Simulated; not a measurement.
# Y3PbO, PBE: a self-consistent calculation at fixed positions

Program: an electronic-structure code (development build), plane waves with its own PAW datasets. The cell is a known structure type with other elements put in, then strained and with its atoms displaced. It was generated, and needn't be a real material.

## Input

Lengths are in Å, energies in eV and positions fractional. Keys for the starting density, mixing and convergence are left out.

```yaml
crystal:
  lattice:
    - [4.918258, 0.019806, 0.035846]
    - [0.019806, 4.83971, 0.007056]
    - [0.035846, 0.007056, 4.887573]
  atoms:
    - { symbol: "Y", position: [0.535978, 0.007631, 0.005651] }
    - { symbol: "Y", position: [0.008646, 0.52132, 0.979591] }
    - { symbol: "Y", position: [0.918674, 0.000456, 0.515099] }
    - { symbol: Pb, position: [0.581398, 0.544803, 0.460831] }
    - { symbol: O, position: [0.043309, 0.999538, 0.972256] }
kpoints:
  mp_grid: { grid: [4, 4, 4], shift: [0.0, 0.0, 0.5] }
magnetization:
  spin_polarized: false
scf:
  occupations: { method: fermi_dirac }
  lower_state_search: "off"
hamiltonian:
  pseudopotentials: { kind: paw }
  xc: pbe
basis:
  ecutwfc: 420
```

## Result

- Free energy: -24022.8541 eV per cell, -4804.5708 eV per atom (its zero depends on the PAW datasets)
- Energy extrapolated to zero smearing: -24022.7752 eV per cell
- Valence electrons: 53
- k-points at the start of the run: 32
- Spin: not polarised

Electrons near each atom are the smooth valence density's integral over a sphere (radii in Å: Y 1.40, Pb 1.40, O 0.95). The spheres may overlap, only waves up to 11 Å⁻¹ are summed, and the values aren't ionic charges.

| Atom | Electrons |
|---|---|
| Y 1 | 9.00 |
| Y 2 | 8.98 |
| Y 3 | 9.11 |
| Pb 4 | 12.25 |
| O 5 | 5.65 |

Long-wave Fourier components of the smooth valence density, as its integral over the cell times exp(-iG·r), in electrons:

| h k l | d, Å | Re | Im |
|---|---|---|---|
| 1 0 0 | 4.918 | 2.82 | 9.30 |
| 0 0 1 | 4.887 | 2.65 | -0.23 |
| 0 1 0 | 4.840 | 2.96 | 3.69 |
| 1 0 1 | 3.492 | 7.71 | -3.18 |
| 1 1 0 | 3.463 | 4.12 | -1.61 |
| 0 1 1 | 3.444 | 7.22 | 0.70 |
| 1 0 -1 | 3.442 | 5.61 | -11.4 |
| 1 -1 0 | 3.436 | 6.25 | 0.32 |
| 0 1 -1 | 3.434 | 6.29 | -4.19 |
| 1 1 1 | 2.842 | -15.8 | 3.06 |
| 1 -1 1 | 2.821 | -16.7 | -2.51 |
| 1 1 -1 | 2.809 | -12.9 | 3.98 |
| 1 -1 -1 | 2.800 | -15.9 | -0.60 |
| 2 0 0 | 2.459 | 16.1 | -5.69 |

This state isn't known to be the ground state.
